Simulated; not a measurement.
# FeO2H2, B3LYP: a self-consistent calculation at fixed positions

Program: an electronic-structure code (development build), plane waves with its own PAW datasets. The cell is a known structure type with other elements put in, at an estimated volume. It was generated, and needn't be a real material.

## Input

Lengths are in Å, energies in eV and positions fractional. Keys for the starting density, mixing and convergence are left out.

```yaml
crystal:
  lattice:
    - [1.60202672, 2.77478896, 0.0]
    - [-1.60202672, 2.77478896, 0.0]
    - [0.0, 0.0, 4.41666409]
  atoms:
    - { symbol: Fe, position: [0.0, 0.0, 0.0], spin: 4.0 }
    - { symbol: O, position: [0.3333, 0.3334, 0.226] }
    - { symbol: O, position: [0.6667, 0.6666, 0.774] }
    - { symbol: H, position: [0.3333, 0.3334, 0.446] }
    - { symbol: H, position: [0.6667, 0.6666, 0.554] }
kpoints:
  mp_grid: { grid: [6, 6, 4], shift: [0, 0, 0] }
magnetization:
  spin_polarized: true
scf:
  occupations: { method: fermi_dirac }
hamiltonian:
  pseudopotentials: { kind: paw }
  xc: b3lyp
basis:
  ecutwfc: 420
```

## Result

- Free energy: -5658.0164 eV per cell, -1131.6033 eV per atom (its zero depends on the PAW datasets)
- Energy extrapolated to zero smearing: -5658.0164 eV per cell
- Valence electrons: 30
- k-points at the start of the run: 47
- Spin: collinear
- Total spin moment of the cell: about 4.0 μB

Electrons near each atom are the smooth valence density's integral over a sphere (radii in Å: Fe 1.40, O 0.95, H 0.66). The spheres may overlap, only waves up to 11 Å⁻¹ are summed, and the values aren't ionic charges. The spin moments are the program's own, from other spheres that don't overlap.

| Atom | Electrons | Spin moment, μB |
|---|---|---|
| Fe 1 | 15.54 | 3.47 |
| O 2 | 5.93 | 0.06 |
| O 3 | 5.93 | 0.06 |
| H 4 | 1.05 | 0.00 |
| H 5 | 1.05 | 0.00 |

Long-wave Fourier components of the smooth valence density, as its integral over the cell times exp(-iG·r), in electrons:

| h k l | d, Å | Re | Im |
|---|---|---|---|
| 0 0 1 | 4.417 | 13.6 | 0.00 |
| 0 1 0 | 2.775 | 6.17 | 0.00 |
| 1 0 0 | 2.775 | 6.17 | 0.00 |
| 1 1 0 | 2.775 | 6.17 | 0.00 |
| 0 1 1 | 2.350 | 2.91 | 0.00 |
| 0 1 -1 | 2.350 | 16.2 | 0.00 |
| 1 0 1 | 2.350 | 2.91 | 0.00 |
| 1 0 -1 | 2.350 | 16.2 | 0.00 |
| 1 1 1 | 2.350 | 16.2 | 0.00 |
| 1 1 -1 | 2.350 | 2.91 | 0.00 |
| 0 0 2 | 2.208 | 2.92 | 0.00 |
| 0 1 2 | 1.728 | 8.38 | 0.00 |
| 0 1 -2 | 1.728 | 10.2 | 0.00 |
| 1 1 2 | 1.728 | 10.2 | 0.00 |

This state isn't known to be the ground state. A hybrid can settle in a wrong state on a partly filled d or f shell, so these values are doubtful.
